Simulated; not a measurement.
# Zr2Te2B2, a composed functional: a self-consistent calculation at fixed positions

Program: an electronic-structure code (development build), plane waves with its own PAW datasets. The cell is a known structure type with other elements put in, then strained and with its atoms displaced. It was generated, and needn't be a real material.

## Input

Lengths are in Å, energies in eV and positions fractional. Keys for the starting density, mixing and convergence are left out.

```yaml
crystal:
  lattice:
    - [3.483176, -0.00263, 0.004439]
    - [-0.00263, 3.492945, 0.003969]
    - [0.011414, 0.010207, 8.908]
  atoms:
    - { symbol: Zr, position: [0.290646, 0.268266, 0.718684] }
    - { symbol: Zr, position: [0.714971, 0.7575, 0.269033] }
    - { symbol: Te, position: [0.269937, 0.286354, 0.139262] }
    - { symbol: Te, position: [0.714845, 0.760428, 0.852812] }
    - { symbol: B, position: [0.765375, 0.23936, 0.519665] }
    - { symbol: B, position: [0.233819, 0.747504, 0.498834] }
kpoints:
  mp_grid: { grid: [4, 4, 1], shift: [0, 0, 0] }
magnetization:
  spin_polarized: false
scf:
  occupations: { method: fermi_dirac }
hamiltonian:
  pseudopotentials: { kind: paw }
  xc:
    exchange: hjs_pbesol
    correlation: pbesol
    exx: { coeff: 0.244, omega: 0.165 }
basis:
  ecutwfc: 420
```

## Result

The hybrid ran on the mesh above. Its free energy and density were then corrected to a 5×5×2 mesh, by adding the change that a PBEsol run showed between the two meshes.

- Free energy: -22451.0538 eV per cell, -3741.8423 eV per atom (its zero depends on the PAW datasets)
- Valence electrons: 62
- k-points at the start of the run: 10
- Spin: not polarised

Electrons near each atom are the smooth valence density's integral over a sphere (radii in Å: Zr 1.40, Te 1.40, B 1.15). The spheres may overlap, only waves up to 11 Å⁻¹ are summed, and the values aren't ionic charges.

| Atom | Electrons |
|---|---|
| Zr 1 | 10.34 |
| Zr 2 | 10.21 |
| Te 3 | 14.50 |
| Te 4 | 14.48 |
| B 5 | 2.35 |
| B 6 | 2.32 |

Long-wave Fourier components of the smooth valence density, as its integral over the cell times exp(-iG·r), in electrons:

| h k l | d, Å | Re | Im |
|---|---|---|---|
| 0 0 1 | 8.908 | 9.54 | 0.66 |
| 0 0 2 | 4.454 | -17.4 | -2.00 |
| 0 1 0 | 3.493 | -2.11 | 0.25 |
| 1 0 0 | 3.483 | -6.64 | -0.16 |
| 0 1 1 | 3.254 | -3.73 | 1.52 |
| 0 1 -1 | 3.249 | 1.66 | -1.01 |
| 1 0 1 | 3.247 | -5.39 | -0.99 |
| 1 0 -1 | 3.241 | 1.50 | 1.02 |
| 0 0 3 | 2.969 | -13.8 | -0.19 |
| 0 1 2 | 2.752 | -19.6 | 1.69 |
| 1 0 2 | 2.747 | -16.1 | -1.63 |
| 0 1 -2 | 2.745 | 20.8 | -3.90 |
| 1 0 -2 | 2.740 | 22.8 | -0.57 |
| 1 -1 0 | 2.468 | 22.2 | 3.60 |

This state isn't known to be the ground state.
